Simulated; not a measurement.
# O2Bi2F2Ca2Mg, a composed functional: a self-consistent calculation at fixed positions

Program: an electronic-structure code (development build), plane waves with its own PAW datasets. The cell is a crystal's, with a point defect. It was generated, and needn't be a real material.

## Input

Lengths are in Å, energies in eV and positions fractional. Keys for the starting density, mixing and convergence are left out.

```yaml
crystal:
  lattice:
    - [2.798786, 2.75329, 0.070374]
    - [2.859143, -2.813647, -0.021626]
    - [-0.123598, -0.233261, -14.32275]
  atoms:
    - { symbol: O, position: [0.267952, 0.252383, 0.999962] }
    - { symbol: O, position: [0.753766, 0.746132, 0.004961] }
    - { symbol: Bi, position: [0.247783, 0.752015, 0.906226] }
    - { symbol: Bi, position: [0.735934, 0.259821, 0.099923] }
    - { symbol: F, position: [0.262216, 0.253971, 0.505153] }
    - { symbol: F, position: [0.752555, 0.744428, 0.504874] }
    - { symbol: Ca, position: [0.247283, 0.756749, 0.603815] }
    - { symbol: Ca, position: [0.736462, 0.249211, 0.396696] }
    - { symbol: Mg, position: [0.271512, 0.715355, 0.198196] }
kpoints:
  mp_grid: { grid: [5, 5, 2], shift: [0.0, 0.5, 0.5] }
magnetization:
  spin_polarized: false
scf:
  occupations: { method: fermi_dirac }
  lower_state_search: "off"
hamiltonian:
  pseudopotentials: { kind: paw }
  xc: { exchange: { b88: 0.67, pbe: 0.33 }, correlation: pbe }
basis:
  ecutwfc: 420
```

## Result

- Free energy: -33175.5920 eV per cell, -3686.1769 eV per atom (its zero depends on the PAW datasets)
- Energy extrapolated to zero smearing: -33175.5415 eV per cell
- Valence electrons: 86
- k-points at the start of the run: 25
- Spin: not polarised

Electrons near each atom are the smooth valence density's integral over a sphere (radii in Å: O 0.95, Bi 1.40, F 0.96, Ca 1.40, Mg 1.40). The spheres may overlap, only waves up to 11 Å⁻¹ are summed, and the values aren't ionic charges.

| Atom | Electrons |
|---|---|
| O 1 | 5.55 |
| O 2 | 5.54 |
| Bi 3 | 12.57 |
| Bi 4 | 12.73 |
| F 5 | 6.70 |
| F 6 | 6.70 |
| Ca 7 | 8.31 |
| Ca 8 | 8.29 |
| Mg 9 | 8.80 |

Long-wave Fourier components of the smooth valence density, as its integral over the cell times exp(-iG·r), in electrons:

| h k l | d, Å | Re | Im |
|---|---|---|---|
| 0 0 1 | 14.315 | 9.63 | -9.47 |
| 0 0 2 | 7.158 | 31.2 | -7.12 |
| 0 0 3 | 4.772 | -9.13 | 5.65 |
| 0 1 0 | 4.011 | -2.48 | 7.60 |
| 1 0 0 | 3.924 | -3.08 | -7.67 |
| 0 1 1 | 3.873 | -12.8 | 4.81 |
| 0 1 -1 | 3.851 | 10.8 | 0.45 |
| 1 0 -1 | 3.819 | -12.5 | -4.61 |
| 1 0 1 | 3.750 | 11.0 | -0.69 |
| 0 0 4 | 3.579 | -1.02 | 6.30 |
| 0 1 2 | 3.516 | 0.40 | -3.75 |
| 1 0 -2 | 3.494 | -1.04 | 4.37 |
| 0 1 -2 | 3.482 | 1.01 | -6.59 |
| 1 0 2 | 3.390 | 0.38 | 6.09 |

This state isn't known to be the ground state.
